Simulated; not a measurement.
# Sm3P3Mg3, PBE: a self-consistent calculation at fixed positions

Program: an electronic-structure code (development build), plane waves with its own PAW datasets. The cell is a known structure type with other elements put in, then strained and with its atoms displaced. It was generated, and needn't be a real material.

## Input

Lengths are in Å, energies in eV and positions fractional. Keys for the starting density, mixing and convergence are left out.

```yaml
crystal:
  lattice:
    - [3.460836, 6.182537, 0.059327]
    - [-3.614056, 6.270998, -0.086939]
    - [0.090357, -0.009848, 4.366646]
  atoms:
    - { symbol: Sm, position: [0.567691, 0.418449, 0.952465] }
    - { symbol: Sm, position: [0.495239, 0.979744, 0.032998] }
    - { symbol: Sm, position: [0.04033, 0.588328, 0.019469] }
    - { symbol: P, position: [0.044459, 0.948236, 0.069603] }
    - { symbol: Mg, position: [0.164185, 0.786374, 0.461543] }
    - { symbol: Mg, position: [0.757485, 0.027196, 0.494836] }
    - { symbol: Mg, position: [0.949785, 0.257576, 0.471741] }
    - { symbol: P, position: [0.302078, 0.330503, 0.514544] }
    - { symbol: P, position: [0.668048, 0.677735, 0.501073] }
kpoints:
  mp_grid: { grid: [3, 3, 4], shift: [0.0, 0.0, 0.0] }
magnetization:
  spin_polarized: false
scf:
  occupations: { method: fermi_dirac }
  lower_state_search: "off"
hamiltonian:
  pseudopotentials: { kind: paw }
  xc: pbe
basis:
  ecutwfc: 420
```

## Result

- Free energy: -32762.2740 eV per cell, -3640.2527 eV per atom (its zero depends on the PAW datasets)
- Energy extrapolated to zero smearing: -32761.1545 eV per cell
- Valence electrons: 93
- k-points at the start of the run: 19
- Spin: not polarised

Electrons near each atom are the smooth valence density's integral over a sphere (radii in Å: Sm 1.40, P 1.39, Mg 1.40). The spheres may overlap, only waves up to 11 Å⁻¹ are summed, and the values aren't ionic charges.

| Atom | Electrons |
|---|---|
| Sm 1 | 13.76 |
| Sm 2 | 13.79 |
| Sm 3 | 13.91 |
| P 4 | 4.77 |
| Mg 5 | 9.54 |
| Mg 6 | 9.25 |
| Mg 7 | 9.08 |
| P 8 | 4.51 |
| P 9 | 4.45 |

Long-wave Fourier components of the smooth valence density, as its integral over the cell times exp(-iG·r), in electrons:

| h k l | d, Å | Re | Im |
|---|---|---|---|
| 1 1 0 | 6.225 | 2.69 | 11.6 |
| 0 1 0 | 6.213 | 0.68 | 1.85 |
| 1 0 0 | 6.083 | 1.49 | 4.44 |
| 0 0 1 | 4.364 | 5.99 | -5.14 |
| 0 1 -1 | 3.637 | -15.0 | 9.64 |
| 1 2 0 | 3.618 | -13.9 | -4.49 |
| 1 0 1 | 3.604 | -18.8 | -8.23 |
| 1 1 -1 | 3.580 | -12.2 | 2.01 |
| 1 1 1 | 3.567 | -12.7 | 6.91 |
| 2 1 0 | 3.541 | 5.45 | 4.96 |
| 1 -1 0 | 3.534 | -15.8 | -1.60 |
| 0 1 1 | 3.509 | -8.16 | -1.24 |
| 1 0 -1 | 3.490 | -13.3 | 2.18 |
| 2 2 0 | 3.113 | 11.2 | -0.99 |

This state isn't known to be the ground state.
